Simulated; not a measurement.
# Mn2Pt2, r2SCAN: a self-consistent calculation at fixed positions

Program: an electronic-structure code (development build), plane waves with its own PAW datasets. The cell is disordered. It was generated, and needn't be a real material.

## Input

Lengths are in Å, energies in eV and positions fractional. Keys for the starting density, mixing and convergence are left out.

```yaml
crystal:
  lattice:
    - [3.836824, -0.154844, -0.092577]
    - [-0.356325, 4.121579, -1.220739]
    - [-0.262787, 0.484777, 3.910869]
  atoms:
    - { symbol: Mn, position: [0.300276, 0.804315, 0.178563] }
    - { symbol: Mn, position: [0.380352, 0.363445, 0.533727] }
    - { symbol: Pt, position: [0.870947, 0.832315, 0.653813] }
    - { symbol: Pt, position: [0.80863, 0.336328, 0.05956] }
kpoints:
  mp_grid: { grid: [5, 4, 5], shift: [0.5, 0.5, 0.5] }
magnetization:
  spin_polarized: false
scf:
  occupations: { method: fermi_dirac }
  lower_state_search: "off"
hamiltonian:
  pseudopotentials: { kind: paw }
  xc: r2scan
basis:
  ecutwfc: 500
```

## Result

- Free energy: -32878.3937 eV per cell, -8219.5984 eV per atom (its zero depends on the PAW datasets)
- Energy extrapolated to zero smearing: -32878.2549 eV per cell
- Valence electrons: 66
- k-points at the start of the run: 50
- Spin: not polarised

Electrons near each atom are the smooth valence density's integral over a sphere (radii in Å: Mn 1.40, Pt 1.40). The spheres may overlap, only waves up to 11 Å⁻¹ are summed, and the values aren't ionic charges.

| Atom | Electrons |
|---|---|
| Mn 1 | 14.45 |
| Mn 2 | 14.45 |
| Pt 3 | 17.04 |
| Pt 4 | 17.04 |

Long-wave Fourier components of the smooth valence density, as its integral over the cell times exp(-iG·r), in electrons:

| h k l | d, Å | Re | Im |
|---|---|---|---|
| 0 1 0 | 4.223 | -4.21 | 2.45 |
| 0 0 1 | 3.874 | -1.70 | -2.19 |
| 1 0 0 | 3.790 | 1.39 | 2.34 |
| 0 1 -1 | 3.133 | 0.64 | -4.43 |
| 1 -1 0 | 3.025 | -0.21 | -5.93 |
| 1 0 -1 | 2.881 | 15.2 | 1.53 |
| 1 1 0 | 2.653 | 10.3 | 5.33 |
| 0 1 1 | 2.640 | -0.05 | 0.10 |
| 1 0 1 | 2.565 | -4.10 | 11.7 |
| 1 -1 1 | 2.420 | -23.8 | 20.3 |
| 1 1 -1 | 2.410 | 25.3 | -11.5 |
| 1 -1 -1 | 2.351 | -25.3 | -18.5 |
| 0 2 0 | 2.111 | -14.0 | 24.8 |
| 1 1 1 | 2.019 | -5.05 | -26.0 |

This state isn't known to be the ground state.
